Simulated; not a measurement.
# ScGaNi2, a composed functional: a self-consistent calculation at fixed positions

Program: an electronic-structure code (development build), plane waves with its own PAW datasets. The cell matches entry 1523490 of the Crystallography Open Database, at 0.999 times its volume per atom.

## Input

Lengths are in Å, energies in eV and positions fractional. Keys for the starting density, mixing and convergence are left out.

```yaml
crystal:
  lattice:
    - [0.0, 3.011596, 3.011596]
    - [3.011596, 0.0, 3.011596]
    - [3.011596, 3.011596, 0.0]
  atoms:
    - { symbol: Sc, position: [0.5, 0.5, 0.5] }
    - { symbol: Ga, position: [0.0, 0.0, 0.0] }
    - { symbol: Ni, position: [0.25, 0.25, 0.25], spin: 2.0 }
    - { symbol: Ni, position: [0.75, 0.75, 0.75], spin: 2.0 }
kpoints:
  mp_grid: { grid: [3, 3, 3], shift: [0, 0, 0] }
magnetization:
  spin_polarized: true
scf:
  occupations: { method: fermi_dirac }
hamiltonian:
  pseudopotentials: { kind: paw }
  xc: { exchange: pbe, correlation: pbe, exx: { coeff: 0.177 } }
basis:
  ecutwfc: 420
```

## Result

The hybrid ran on the mesh above. Its free energy and density were then corrected to a 5×5×5 mesh, by adding the change that a PBE run showed between the two meshes.

- Free energy: -17598.3939 eV per cell, -4399.5985 eV per atom (its zero depends on the PAW datasets)
- Valence electrons: 60
- k-points at the start of the run: 4
- Spin: collinear
- Total spin moment of the cell: about 0.7 μB

Electrons near each atom are the smooth valence density's integral over a sphere (radii in Å: Sc 1.40, Ga 1.40, Ni 1.38). The spheres may overlap, only waves up to 11 Å⁻¹ are summed, and the values aren't ionic charges. The spin moments are the program's own, from other spheres that don't overlap.

| Atom | Electrons | Spin moment, μB |
|---|---|---|
| Sc 1 | 9.84 | 0.00 |
| Ga 2 | 12.36 | 0.05 |
| Ni 3 | 17.83 | 0.28 |
| Ni 4 | 17.83 | 0.28 |

Long-wave Fourier components of the smooth valence density, as its integral over the cell times exp(-iG·r), in electrons:

| h k l | d, Å | Re | Im |
|---|---|---|---|
| 0 0 1 | 3.478 | 2.73 | 0.00 |
| 0 1 0 | 3.478 | 2.73 | 0.00 |
| 1 0 0 | 3.478 | 2.73 | 0.00 |
| 1 1 1 | 3.478 | 2.73 | 0.00 |
| 0 1 1 | 3.012 | -12.0 | 0.00 |
| 1 0 1 | 3.012 | -12.0 | 0.00 |
| 1 1 0 | 3.012 | -12.0 | 0.00 |
| 0 1 -1 | 2.130 | 33.7 | 0.00 |
| 1 0 -1 | 2.130 | 33.7 | 0.00 |
| 1 1 2 | 2.130 | 33.7 | 0.00 |
| 1 2 1 | 2.130 | 33.7 | 0.00 |
| 1 -1 0 | 2.130 | 33.7 | 0.00 |
| 2 1 1 | 2.130 | 33.7 | 0.00 |
| 1 1 -1 | 1.816 | 2.90 | 0.00 |

This state isn't known to be the ground state.
